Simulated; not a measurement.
# F2S2Pr2Fe2, PBE +U: a self-consistent calculation at fixed positions

Program: an electronic-structure code (development build), plane waves with its own PAW datasets. The cell is a known structure type with other elements put in, at an estimated volume. It was generated, and needn't be a real material.

## Input

Lengths are in Å, energies in eV and positions fractional. Keys for the starting density, mixing and convergence are left out.

```yaml
crystal:
  lattice:
    - [3.985851, 0.0, 0.0]
    - [0.0, 3.985851, 0.0]
    - [0.0, 0.0, 8.533901]
  symmetry: { detect: false, time_reversal: true }
  atoms:
    - { symbol: F, position: [0.75, 0.25, 0.0] }
    - { symbol: F, position: [0.25, 0.75, 0.0] }
    - { symbol: S, position: [0.25, 0.25, 0.6678] }
    - { symbol: S, position: [0.75, 0.75, 0.3322] }
    - { symbol: Pr, position: [0.25, 0.25, 0.14671], spin: 2.0 }
    - { symbol: Pr, position: [0.75, 0.75, 0.85329], spin: 2.0 }
    - { symbol: Fe, position: [0.75, 0.25, 0.5], spin: -4.0 }
    - { symbol: Fe, position: [0.25, 0.75, 0.5], spin: 4.0 }
kpoints:
  mp_grid: { grid: [5, 5, 2], shift: [0.5, 0.5, 0.0] }
magnetization:
  spin_polarized: true
scf:
  occupations: { method: cold, width: 0.0157 }
hamiltonian:
  pseudopotentials: { kind: paw }
  xc: pbe
  hubbard:
    sites:
      - { species: Fe, l: d, u_eff: 1.53 }
      - { species: Pr, l: f, u_eff: 3.92 }
    projectors: all-electron-ortho-atomic
basis:
  ecutwfc: 420
```

## Result

- Free energy: -26255.8259 eV per cell, -3281.9782 eV per atom (its zero depends on the PAW datasets)
- Energy extrapolated to zero smearing: -26255.8260 eV per cell
- Valence electrons: 84
- k-points at the start of the run: 26
- Spin: collinear
- Total spin moment of the cell: about 0.0 μB

Electrons near each atom are the smooth valence density's integral over a sphere (radii in Å: F 0.96, S 1.32, Pr 1.40, Fe 1.40). The spheres may overlap, only waves up to 11 Å⁻¹ are summed, and the values aren't ionic charges. The spin moments are the program's own, from other spheres that don't overlap.

| Atom | Electrons | Spin moment, μB |
|---|---|---|
| F 1 | 6.80 | 0.01 |
| F 2 | 6.80 | 0.00 |
| S 3 | 5.45 | -0.07 |
| S 4 | 5.45 | -0.07 |
| Pr 5 | 10.64 | 2.48 |
| Pr 6 | 10.62 | 2.45 |
| Fe 7 | 15.48 | -2.80 |
| Fe 8 | 15.48 | -2.79 |

Long-wave Fourier components of the smooth valence density, as its integral over the cell times exp(-iG·r), in electrons:

| h k l | d, Å | Re | Im |
|---|---|---|---|
| 0 0 1 | 8.534 | -8.52 | 0.00 |
| 0 0 2 | 4.267 | 30.3 | -0.01 |
| 0 1 1 | 3.611 | -5.49 | -0.03 |
| 0 1 -1 | 3.611 | 5.50 | -0.03 |
| 1 0 1 | 3.611 | -5.51 | 0.01 |
| 1 0 -1 | 3.611 | 5.50 | 0.00 |
| 0 1 2 | 2.913 | -14.9 | -0.03 |
| 0 1 -2 | 2.913 | 14.9 | -0.02 |
| 1 0 2 | 2.913 | -14.9 | 0.01 |
| 1 0 -2 | 2.913 | 14.9 | 0.01 |
| 0 0 3 | 2.845 | -16.8 | -0.04 |
| 1 1 0 | 2.818 | 17.2 | 0.00 |
| 1 -1 0 | 2.818 | -17.2 | -0.01 |
| 1 1 1 | 2.676 | -15.0 | 0.01 |

This state isn't known to be the ground state. An open f shell has many self-consistent states, and a run often ends in a higher one.
